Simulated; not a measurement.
# In2Hg2, RPBE: a self-consistent calculation at fixed positions

Program: an electronic-structure code (development build), plane waves with its own PAW datasets. The cell is strained, with displaced atoms. It was generated, and needn't be a real material.

## Input

Lengths are in Å, energies in eV and positions fractional. Keys for the starting density, mixing and convergence are left out.

```yaml
crystal:
  lattice:
    - [5.443118, 3.209157, 0.021813]
    - [-1.79043, 3.167686, 0.037705]
    - [-0.021611, -2.071454, 4.438235]
  atoms:
    - { symbol: In, position: [0.253772, 0.731052, 0.487557] }
    - { symbol: In, position: [0.744058, 0.240709, 0.490638] }
    - { symbol: Hg, position: [0.99543, 0.980775, 0.995708] }
    - { symbol: Hg, position: [0.493781, 0.504773, 0.9889] }
kpoints:
  mp_grid: { grid: [3, 5, 4], shift: [0.0, 0.5, 0.5] }
magnetization:
  spin_polarized: false
scf:
  occupations: { method: gaussian, width: 0.0277 }
  lower_state_search: "off"
hamiltonian:
  pseudopotentials: { kind: paw }
  xc: rpbe
basis:
  ecutwfc: 420
```

## Result

- Free energy: -38868.4539 eV per cell, -9717.1135 eV per atom (its zero depends on the PAW datasets)
- Energy extrapolated to zero smearing: -38868.4538 eV per cell
- Valence electrons: 66
- k-points at the start of the run: 30
- Spin: not polarised

Electrons near each atom are the smooth valence density's integral over a sphere (radii in Å: In 1.40, Hg 1.40). The spheres may overlap, only waves up to 11 Å⁻¹ are summed, and the values aren't ionic charges.

| Atom | Electrons |
|---|---|
| In 1 | 11.37 |
| In 2 | 11.36 |
| Hg 3 | 18.58 |
| Hg 4 | 18.59 |

Long-wave Fourier components of the smooth valence density, as its integral over the cell times exp(-iG·r), in electrons:

| h k l | d, Å | Re | Im |
|---|---|---|---|
| 1 0 0 | 6.158 | -0.67 | -0.19 |
| 0 0 1 | 4.460 | 12.2 | 0.19 |
| 1 0 -1 | 4.070 | 0.76 | 0.45 |
| 0 1 0 | 3.393 | -0.60 | 2.02 |
| 0 1 -1 | 3.344 | 0.35 | 2.64 |
| 1 0 1 | 3.280 | 0.40 | -0.69 |
| 2 0 0 | 3.079 | 10.1 | 1.52 |
| 1 1 -1 | 3.077 | 10.0 | 0.37 |
| 1 -1 0 | 3.055 | 10.1 | 0.96 |
| 1 1 0 | 2.894 | 38.6 | 3.30 |
| 2 0 -1 | 2.849 | 38.2 | -0.32 |
| 1 -1 1 | 2.818 | 37.7 | 0.68 |
| 2 1 -1 | 2.393 | 0.37 | 1.73 |
| 2 -1 0 | 2.356 | 1.10 | -1.74 |

This state isn't known to be the ground state.
